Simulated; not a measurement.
# Mg3Tl3Ce3, PBE: a self-consistent calculation at fixed positions

Program: an electronic-structure code (development build), plane waves with its own PAW datasets. The cell is strained, with displaced atoms. It was generated, and needn't be a real material.

## Input

Lengths are in Å, energies in eV and positions fractional. Keys for the starting density, mixing and convergence are left out.

```yaml
crystal:
  lattice:
    - [3.86317, 6.692548, -0.000834]
    - [-3.866436, 6.694434, 0.000426]
    - [-0.000771, -0.000144, 4.727158]
  atoms:
    - { symbol: Mg, position: [0.74541, 0.254931, 0.511393] }
    - { symbol: Mg, position: [0.240999, 0.992283, 0.510699] }
    - { symbol: Mg, position: [0.991005, 0.764153, 0.504771] }
    - { symbol: Tl, position: [0.03195, 0.983881, 0.039668] }
    - { symbol: Tl, position: [0.666155, 0.688143, 0.503009] }
    - { symbol: Tl, position: [0.355088, 0.33718, 0.510385] }
    - { symbol: Ce, position: [0.404464, 0.578627, 0.992592] }
    - { symbol: Ce, position: [0.568961, 0.983595, 0.002805] }
    - { symbol: Ce, position: [0.986968, 0.455712, 0.03465] }
kpoints:
  mp_grid: { grid: [3, 3, 4], shift: [0.0, 0.0, 0.0] }
magnetization:
  spin_polarized: false
scf:
  occupations: { method: fermi_dirac }
  lower_state_search: "off"
hamiltonian:
  pseudopotentials: { kind: paw }
  xc: pbe
basis:
  ecutwfc: 420
```

## Result

- Free energy: -59832.0618 eV per cell, -6648.0069 eV per atom (its zero depends on the PAW datasets)
- Energy extrapolated to zero smearing: -59831.6177 eV per cell
- Valence electrons: 105
- k-points at the start of the run: 19
- Spin: not polarised

Electrons near each atom are the smooth valence density's integral over a sphere (radii in Å: Mg 1.40, Tl 1.40, Ce 1.40). The spheres may overlap, only waves up to 11 Å⁻¹ are summed, and the values aren't ionic charges.

| Atom | Electrons |
|---|---|
| Mg 1 | 8.90 |
| Mg 2 | 8.95 |
| Mg 3 | 8.97 |
| Tl 4 | 11.46 |
| Tl 5 | 11.54 |
| Tl 6 | 11.50 |
| Ce 7 | 9.33 |
| Ce 8 | 9.31 |
| Ce 9 | 9.29 |

Long-wave Fourier components of the smooth valence density, as its integral over the cell times exp(-iG·r), in electrons:

| h k l | d, Å | Re | Im |
|---|---|---|---|
| 0 1 0 | 6.695 | 2.47 | 5.31 |
| 1 1 0 | 6.694 | 2.10 | 1.27 |
| 1 0 0 | 6.692 | 0.64 | -1.51 |
| 0 0 1 | 4.727 | -12.0 | -1.67 |
| 1 2 0 | 3.865 | 11.9 | -10.9 |
| 1 -1 0 | 3.865 | 10.2 | -8.18 |
| 2 1 0 | 3.864 | 11.3 | -3.27 |
| 0 1 1 | 3.862 | 2.99 | 0.86 |
| 1 0 -1 | 3.862 | 4.87 | 0.65 |
| 1 1 -1 | 3.861 | 3.15 | -1.44 |
| 0 1 -1 | 3.861 | 2.29 | 2.86 |
| 1 1 1 | 3.861 | 1.53 | -1.63 |
| 1 0 1 | 3.861 | 5.21 | -7.06 |
| 0 2 0 | 3.348 | 3.85 | 4.96 |

This state isn't known to be the ground state.
